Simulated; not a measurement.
# HfLi2F6, PBE: a self-consistent calculation at fixed positions

Program: an electronic-structure code (development build), plane waves with its own PAW datasets. The cell is strained, with displaced atoms. It was generated, and needn't be a real material.

## Input

Lengths are in Å, energies in eV and positions fractional. Keys for the starting density, mixing and convergence are left out.

```yaml
crystal:
  lattice:
    - [2.513972, 4.368743, -0.003399]
    - [-2.51019, 4.366559, 0.004477]
    - [-0.007353, 0.000581, 4.691669]
  atoms:
    - { symbol: Hf, position: [0.986825, 0.016784, 0.999783] }
    - { symbol: Li, position: [0.339583, 0.320965, 0.55254] }
    - { symbol: Li, position: [0.687669, 0.632444, 0.504597] }
    - { symbol: F, position: [0.028284, 0.292884, 0.242539] }
    - { symbol: F, position: [0.663833, 0.978901, 0.270354] }
    - { symbol: F, position: [0.322921, 0.659528, 0.236972] }
    - { symbol: F, position: [0.637968, 0.322689, 0.726267] }
    - { symbol: F, position: [0.312396, 0.01146, 0.683205] }
    - { symbol: F, position: [0.964434, 0.660361, 0.712342] }
kpoints:
  mp_grid: { grid: [4, 4, 4], shift: [0.0, 0.0, 0.5] }
magnetization:
  spin_polarized: false
scf:
  occupations: { method: cold, width: 0.1711 }
  lower_state_search: "off"
hamiltonian:
  pseudopotentials: { kind: paw }
  xc: pbe
basis:
  ecutwfc: 420
```

## Result

- Free energy: -20994.0552 eV per cell, -2332.6728 eV per atom (its zero depends on the PAW datasets)
- Energy extrapolated to zero smearing: -20994.0552 eV per cell
- Valence electrons: 74
- k-points at the start of the run: 32
- Spin: not polarised

Electrons near each atom are the smooth valence density's integral over a sphere (radii in Å: Hf 1.40, Li 1.40, F 0.96). The spheres may overlap, only waves up to 11 Å⁻¹ are summed, and the values aren't ionic charges.

| Atom | Electrons |
|---|---|
| Hf 1 | 24.05 |
| Li 2 | 4.49 |
| Li 3 | 3.78 |
| F 4 | 6.78 |
| F 5 | 6.71 |
| F 6 | 6.72 |
| F 7 | 6.76 |
| F 8 | 6.74 |
| F 9 | 6.73 |

Long-wave Fourier components of the smooth valence density, as its integral over the cell times exp(-iG·r), in electrons:

| h k l | d, Å | Re | Im |
|---|---|---|---|
| 0 0 1 | 4.692 | 11.7 | 0.17 |
| 1 1 0 | 4.368 | 16.9 | -0.22 |
| 1 0 0 | 4.357 | 18.3 | 0.88 |
| 0 1 0 | 4.354 | 19.4 | -3.15 |
| 1 1 1 | 3.197 | 20.4 | -0.90 |
| 1 0 -1 | 3.197 | 21.6 | 2.08 |
| 1 1 -1 | 3.196 | 22.8 | 0.78 |
| 0 1 1 | 3.196 | 18.9 | -3.45 |
| 1 0 1 | 3.188 | 18.5 | 0.64 |
| 0 1 -1 | 3.187 | 16.2 | -0.23 |
| 2 1 0 | 2.520 | 0.94 | -3.21 |
| 1 2 0 | 2.518 | 3.49 | -4.72 |
| 1 -1 0 | 2.512 | 8.18 | 1.83 |
| 0 0 2 | 2.346 | -8.21 | -8.16 |

This state isn't known to be the ground state.
